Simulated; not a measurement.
# InAg2Ce, ωPBEh: a self-consistent calculation at fixed positions

Program: an electronic-structure code (development build), plane waves with its own PAW datasets. The cell is strained, with displaced atoms. It was generated, and needn't be a real material.

## Input

Lengths are in Å, energies in eV and positions fractional. Keys for the starting density, mixing and convergence are left out.

```yaml
crystal:
  lattice:
    - [-0.033131, 3.57298, 3.611957]
    - [3.555147, -0.009612, 3.588438]
    - [3.55356, 3.547875, -0.008026]
  atoms:
    - { symbol: In, position: [0.500903, 0.499806, 0.504564] }
    - { symbol: Ag, position: [0.290257, 0.274685, 0.207746] }
    - { symbol: Ag, position: [0.743954, 0.742659, 0.770972] }
    - { symbol: Ce, position: [0.996275, 0.043931, 0.98454], spin: 1.0 }
kpoints:
  mp_grid: { grid: [3, 3, 3], shift: [0, 0, 0] }
magnetization:
  spin_polarized: true
scf:
  occupations: { method: fermi_dirac }
hamiltonian:
  pseudopotentials: { kind: paw }
  xc: wpbeh
basis:
  ecutwfc: 420
```

## Result

The hybrid ran on the mesh above. Its free energy and density were then corrected to a 4×4×4 mesh, by adding the change that a PBE run showed between the two meshes.

- Free energy: -27356.8835 eV per cell, -6839.2209 eV per atom (its zero depends on the PAW datasets)
- Valence electrons: 63
- k-points at the start of the run: 14
- Spin: collinear
- Total spin moment of the cell: about 1.3 μB

Electrons near each atom are the smooth valence density's integral over a sphere (radii in Å: In 1.40, Ag 1.40, Ce 1.40). The spheres may overlap, only waves up to 11 Å⁻¹ are summed, and the values aren't ionic charges. The spin moments are the program's own, from other spheres that don't overlap.

| Atom | Electrons | Spin moment, μB |
|---|---|---|
| In 1 | 11.45 | 0.01 |
| Ag 2 | 18.13 | 0.02 |
| Ag 3 | 18.13 | 0.02 |
| Ce 4 | 9.31 | 1.01 |

Long-wave Fourier components of the smooth valence density, as its integral over the cell times exp(-iG·r), in electrons:

| h k l | d, Å | Re | Im |
|---|---|---|---|
| 1 0 0 | 4.165 | -6.99 | 0.70 |
| 0 1 0 | 4.129 | -5.93 | -1.73 |
| 0 0 1 | 4.126 | 3.33 | 1.34 |
| 1 1 1 | 4.114 | -1.27 | -0.89 |
| 1 1 0 | 3.604 | -12.7 | 2.92 |
| 0 1 1 | 3.571 | -13.7 | -1.64 |
| 1 0 1 | 3.565 | -13.7 | 1.56 |
| 1 0 -1 | 2.548 | 30.1 | -3.70 |
| 2 1 1 | 2.540 | 30.7 | -5.02 |
| 1 -1 0 | 2.535 | 31.3 | -0.28 |
| 0 1 -1 | 2.529 | 30.1 | -3.51 |
| 1 2 1 | 2.526 | 30.7 | -4.75 |
| 1 1 2 | 2.511 | 30.9 | -1.18 |
| 2 1 0 | 2.179 | 3.67 | -2.35 |

This state isn't known to be the ground state. A hybrid can settle in a wrong state on a partly filled d or f shell, so these values are doubtful.
